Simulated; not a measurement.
# Au2Sb2Sr2, PBE with spin-orbit coupling: a self-consistent calculation at fixed positions

Program: an electronic-structure code (development build), plane waves with its own PAW datasets. The cell is a known structure type with other elements put in, then strained and with its atoms displaced. It was generated, and needn't be a real material.

## Input

Lengths are in Å, energies in eV and positions fractional. Keys for the starting density, mixing and convergence are left out.

```yaml
crystal:
  lattice:
    - [2.514443, 4.222029, -0.015659]
    - [-2.407354, 4.160201, 0.038592]
    - [-0.097201, 0.023723, 8.492805]
  atoms:
    - { symbol: Au, position: [0.001703, 0.953631, 0.008538] }
    - { symbol: Au, position: [0.90381, 0.05527, 0.49965] }
    - { symbol: Sb, position: [0.370295, 0.293075, 0.754934] }
    - { symbol: Sb, position: [0.648983, 0.667155, 0.233696] }
    - { symbol: Sr, position: [0.294342, 0.384916, 0.234711] }
    - { symbol: Sr, position: [0.637953, 0.686888, 0.757886] }
kpoints:
  mp_grid: { grid: [4, 4, 2], shift: [0.5, 0.5, 0.0] }
magnetization:
  noncollinear: true
  spin_orbit: true
scf:
  occupations: { method: fermi_dirac }
hamiltonian:
  pseudopotentials: { kind: paw_fr }
  xc: pbe
basis:
  ecutwfc: 420
```

## Result

- Free energy: -46435.6853 eV per cell, -7739.2809 eV per atom (its zero depends on the PAW datasets)
- Energy extrapolated to zero smearing: -46435.6341 eV per cell
- Valence electrons: 88
- k-points at the start of the run: 16
- Spin: spinor wavefunctions, with every site's spin moment under 0.01 μB

Electrons near each atom are the smooth valence density's integral over a sphere (radii in Å: Au 1.40, Sb 1.40, Sr 1.40). The spheres may overlap, only waves up to 11 Å⁻¹ are summed, and the values aren't ionic charges.

| Atom | Electrons |
|---|---|
| Au 1 | 17.67 |
| Au 2 | 17.64 |
| Sb 3 | 13.25 |
| Sb 4 | 13.21 |
| Sr 5 | 8.26 |
| Sr 6 | 8.29 |

Long-wave Fourier components of the smooth valence density, as the integral over the cell of the density times exp(-iG·r), in electrons:

| h k l | d, Å | Re | Im |
|---|---|---|---|
| 0 0 1 | 8.491 | 3.11 | -0.89 |
| 1 0 0 | 4.290 | 6.70 | 7.87 |
| 0 0 2 | 4.246 | -5.63 | -3.72 |
| 0 1 0 | 4.196 | 12.2 | -0.17 |
| 1 1 0 | 4.190 | 12.5 | 7.24 |
| 1 0 -1 | 3.855 | -4.84 | -3.82 |
| 1 0 1 | 3.804 | 7.33 | -11.8 |
| 0 1 1 | 3.796 | 9.26 | 13.1 |
| 1 1 1 | 3.766 | -8.98 | -2.25 |
| 1 1 -1 | 3.749 | 6.82 | 1.97 |
| 0 1 -1 | 3.729 | -11.1 | 5.44 |
| 1 0 -2 | 3.043 | 36.6 | 7.61 |
| 0 1 2 | 3.018 | 35.7 | -0.73 |
| 1 0 2 | 2.993 | 37.3 | 6.18 |

This state isn't known to be the ground state.
